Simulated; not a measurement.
# NiO3La, r2SCAN: a self-consistent calculation at fixed positions

Program: an electronic-structure code (development build), plane waves with its own PAW datasets. The cell is a known structure type with other elements put in, then strained and with its atoms displaced. It was generated, and needn't be a real material.

## Input

Lengths are in Å, energies in eV and positions fractional. Keys for the starting density, mixing and convergence are left out.

```yaml
crystal:
  lattice:
    - [3.727845, -0.047699, 0.074375]
    - [-0.047699, 3.825447, -0.209655]
    - [0.074375, -0.209655, 3.841077]
  atoms:
    - { symbol: Ni, position: [0.489629, 0.511038, 0.521892] }
    - { symbol: O, position: [0.509541, 0.505665, 0.996534] }
    - { symbol: O, position: [0.018655, 0.492467, 0.492789] }
    - { symbol: O, position: [0.529355, 0.973948, 0.494051] }
    - { symbol: La, position: [0.012756, 0.021229, 0.982635] }
kpoints:
  mp_grid: { grid: [5, 5, 5], shift: [0.0, 0.0, 0.5] }
magnetization:
  spin_polarized: false
scf:
  occupations: { method: fermi_dirac, width: 0.0616 }
  lower_state_search: "off"
hamiltonian:
  pseudopotentials: { kind: paw }
  xc: r2scan
basis:
  ecutwfc: 500
```

## Result

- Free energy: -13819.4972 eV per cell, -2763.8994 eV per atom (its zero depends on the PAW datasets)
- Energy extrapolated to zero smearing: -13819.4859 eV per cell
- Valence electrons: 47
- k-points at the start of the run: 63
- Spin: not polarised

Electrons near each atom are the smooth valence density's integral over a sphere (radii in Å: Ni 1.38, O 0.95, La 1.40). The spheres may overlap, only waves up to 11 Å⁻¹ are summed, and the values aren't ionic charges.

| Atom | Electrons |
|---|---|
| Ni 1 | 19.11 |
| O 2 | 5.75 |
| O 3 | 5.79 |
| O 4 | 5.75 |
| La 5 | 8.16 |

Long-wave Fourier components of the smooth valence density, as the integral over the cell of the density times exp(-iG·r), in electrons:

| h k l | d, Å | Re | Im |
|---|---|---|---|
| 0 0 1 | 3.822 | -14.1 | 2.34 |
| 0 1 0 | 3.808 | -14.3 | 1.04 |
| 1 0 0 | 3.725 | -14.1 | -0.76 |
| 0 1 -1 | 2.857 | 12.3 | -0.28 |
| 1 0 1 | 2.719 | 11.8 | -0.99 |
| 1 -1 0 | 2.693 | 12.0 | 3.92 |
| 1 1 0 | 2.634 | 11.5 | -0.73 |
| 1 0 -1 | 2.619 | 11.2 | 2.07 |
| 0 1 1 | 2.562 | 11.1 | -3.00 |
| 1 -1 1 | 2.317 | 1.38 | -1.16 |
| 1 1 -1 | 2.220 | 1.09 | -3.19 |
| 1 1 1 | 2.121 | 0.75 | 1.11 |
| 1 -1 -1 | 2.101 | 0.65 | -5.10 |
| 0 0 2 | 1.911 | 19.3 | -1.91 |

This state isn't known to be the ground state. Spin polarisation was switched off, and a magnetic state may lie much lower.
